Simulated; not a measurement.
# NdB6, PBE: a self-consistent calculation at fixed positions

Program: an electronic-structure code (development build), plane waves with its own PAW datasets. The cell is disordered. It was generated, and needn't be a real material.

## Input

Lengths are in Å, energies in eV and positions fractional. Keys for the starting density, mixing and convergence are left out.

```yaml
crystal:
  lattice:
    - [3.98509, 0.912216, 0.745707]
    - [0.004183, 4.059473, 0.305095]
    - [-0.176099, -0.715516, 4.580195]
  atoms:
    - { symbol: Nd, position: [0.926606, 0.322652, 0.097978] }
    - { symbol: B, position: [0.181434, 0.368, 0.575291] }
    - { symbol: B, position: [0.91962, 0.789648, 0.759262] }
    - { symbol: B, position: [0.759493, 0.900566, 0.420023] }
    - { symbol: B, position: [0.312387, 0.73764, 0.192917] }
    - { symbol: B, position: [0.481326, 0.637886, 0.551082] }
    - { symbol: B, position: [0.515134, 0.127501, 0.771788] }
kpoints:
  mp_grid: { grid: [5, 5, 4], shift: [0.5, 0.5, 0.0] }
magnetization:
  spin_polarized: false
scf:
  occupations: { method: fermi_dirac }
  lower_state_search: "off"
hamiltonian:
  pseudopotentials: { kind: paw }
  xc: pbe
basis:
  ecutwfc: 420
```

## Result

- Free energy: -8258.0374 eV per cell, -1179.7196 eV per atom (its zero depends on the PAW datasets)
- Energy extrapolated to zero smearing: -8257.8389 eV per cell
- Valence electrons: 32
- k-points at the start of the run: 51
- Spin: not polarised

Electrons near each atom are the smooth valence density's integral over a sphere (radii in Å: Nd 1.40, B 1.15). The spheres may overlap, only waves up to 11 Å⁻¹ are summed, and the values aren't ionic charges.

| Atom | Electrons |
|---|---|
| Nd 1 | 11.88 |
| B 2 | 2.84 |
| B 3 | 2.83 |
| B 4 | 2.90 |
| B 5 | 2.45 |
| B 6 | 2.78 |
| B 7 | 2.81 |

Long-wave Fourier components of the smooth valence density, as the integral over the cell of the density times exp(-iG·r), in electrons:

| h k l | d, Å | Re | Im |
|---|---|---|---|
| 0 0 1 | 4.585 | 3.47 | -2.84 |
| 1 0 0 | 4.007 | 6.09 | 3.22 |
| 0 1 0 | 3.935 | -3.16 | -4.45 |
| 1 0 1 | 3.232 | 6.81 | -1.31 |
| 1 1 0 | 3.229 | -1.12 | -4.18 |
| 0 1 -1 | 3.160 | 0.41 | -7.38 |
| 1 0 -1 | 2.840 | 3.74 | 4.91 |
| 0 1 1 | 2.838 | -3.27 | -3.11 |
| 1 1 1 | 2.659 | -3.88 | -6.59 |
| 1 1 -1 | 2.621 | 5.67 | -2.80 |
| 1 -1 0 | 2.517 | -3.29 | 4.60 |
| 1 -1 1 | 2.362 | -1.64 | 2.87 |
| 0 0 2 | 2.293 | 0.89 | -4.47 |
| 1 0 2 | 2.111 | 1.04 | -2.24 |

This state isn't known to be the ground state. Spin polarisation was switched off, and a magnetic state may lie much lower.
